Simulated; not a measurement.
# Si2Ni2Sr3, r2SCAN with spin-orbit coupling: a self-consistent calculation at fixed positions

Program: an electronic-structure code (development build), plane waves with its own PAW datasets. The cell is a known structure type with other elements put in, at an estimated volume. It was generated, and needn't be a real material.

## Input

Lengths are in Å, energies in eV and positions fractional. Keys for the starting density, mixing and convergence are left out.

```yaml
crystal:
  lattice:
    - [0.0, 0.0, 4.749069]
    - [4.005951, 0.0, 0.0]
    - [2.002975, 9.34607, -2.374535]
  atoms:
    - { symbol: Si, position: [0.361, 0.639, 0.722] }
    - { symbol: Si, position: [0.639, 0.361, 0.278] }
    - { symbol: Ni, position: [0.434, 0.066, 0.868], spin: 2, spin_axis: [0.0, 0.0, 1.0] }
    - { symbol: Ni, position: [0.566, 0.934, 0.132], spin: 2, spin_axis: [0.0, 0.0, 1.0] }
    - { symbol: Sr, position: [0.0, 0.5, 0.0] }
    - { symbol: Sr, position: [0.185, 0.815, 0.37] }
    - { symbol: Sr, position: [0.815, 0.185, 0.63] }
kpoints:
  mp_grid: { grid: [4, 5, 2], shift: [0.0, 0.5, 0.0] }
magnetization:
  noncollinear: true
  spin_orbit: true
scf:
  occupations: { method: fermi_dirac }
hamiltonian:
  pseudopotentials: { kind: paw_fr }
  xc: r2scan
basis:
  ecutwfc: 500
```

## Result

- Free energy: -23619.5511 eV per cell, -3374.2216 eV per atom (its zero depends on the PAW datasets)
- Energy extrapolated to zero smearing: -23619.4584 eV per cell
- Valence electrons: 74
- k-points at the start of the run: 22
- Spin: spinor wavefunctions
- Total spin moment of the cell: about (0.0, 0.0, 0.3) μB

Electrons near each atom are the smooth valence density's integral over a sphere (radii in Å: Si 1.40, Ni 1.38, Sr 1.40). The spheres may overlap, only waves up to 11 Å⁻¹ are summed, and the values aren't ionic charges. The spin moments are the program's own, under a smooth weight round each atom that overlaps its neighbours', so an atom can show some of a neighbour's spin and they needn't add up to the total.

| Atom | Electrons | Spin moment (x, y, z), μB |
|---|---|---|
| Si 1 | 3.26 | 0.00, 0.00, 0.01 |
| Si 2 | 3.26 | 0.00, 0.00, 0.01 |
| Ni 3 | 17.53 | 0.00, 0.00, 0.11 |
| Ni 4 | 17.53 | 0.00, 0.00, 0.11 |
| Sr 5 | 7.99 | 0.00, 0.00, 0.00 |
| Sr 6 | 8.06 | 0.00, 0.00, 0.00 |
| Sr 7 | 8.06 | 0.00, 0.00, 0.00 |

Long-wave Fourier components of the smooth valence density, as its integral over the cell times exp(-iG·r), in electrons:

| h k l | d, Å | Re | Im |
|---|---|---|---|
| 0 0 1 | 9.346 | 19.0 | 0.00 |
| 0 0 2 | 4.673 | -1.62 | 0.00 |
| 1 0 0 | 4.603 | -20.1 | 0.00 |
| 1 0 -1 | 4.603 | -20.1 | 0.00 |
| 0 1 0 | 3.917 | 24.0 | 0.00 |
| 0 1 1 | 3.917 | 24.0 | 0.00 |
| 1 0 1 | 3.777 | -11.6 | 0.00 |
| 1 0 -2 | 3.777 | -11.6 | 0.00 |
| 0 1 -1 | 3.370 | -3.28 | 0.00 |
| 0 1 2 | 3.370 | -3.28 | 0.00 |
| 0 0 3 | 3.115 | -8.33 | 0.00 |
| 1 1 0 | 3.062 | -20.5 | 0.00 |
| 1 -1 -1 | 3.062 | -20.5 | 0.00 |
| 1 0 2 | 2.938 | 26.2 | 0.00 |

This state isn't known to be the ground state.
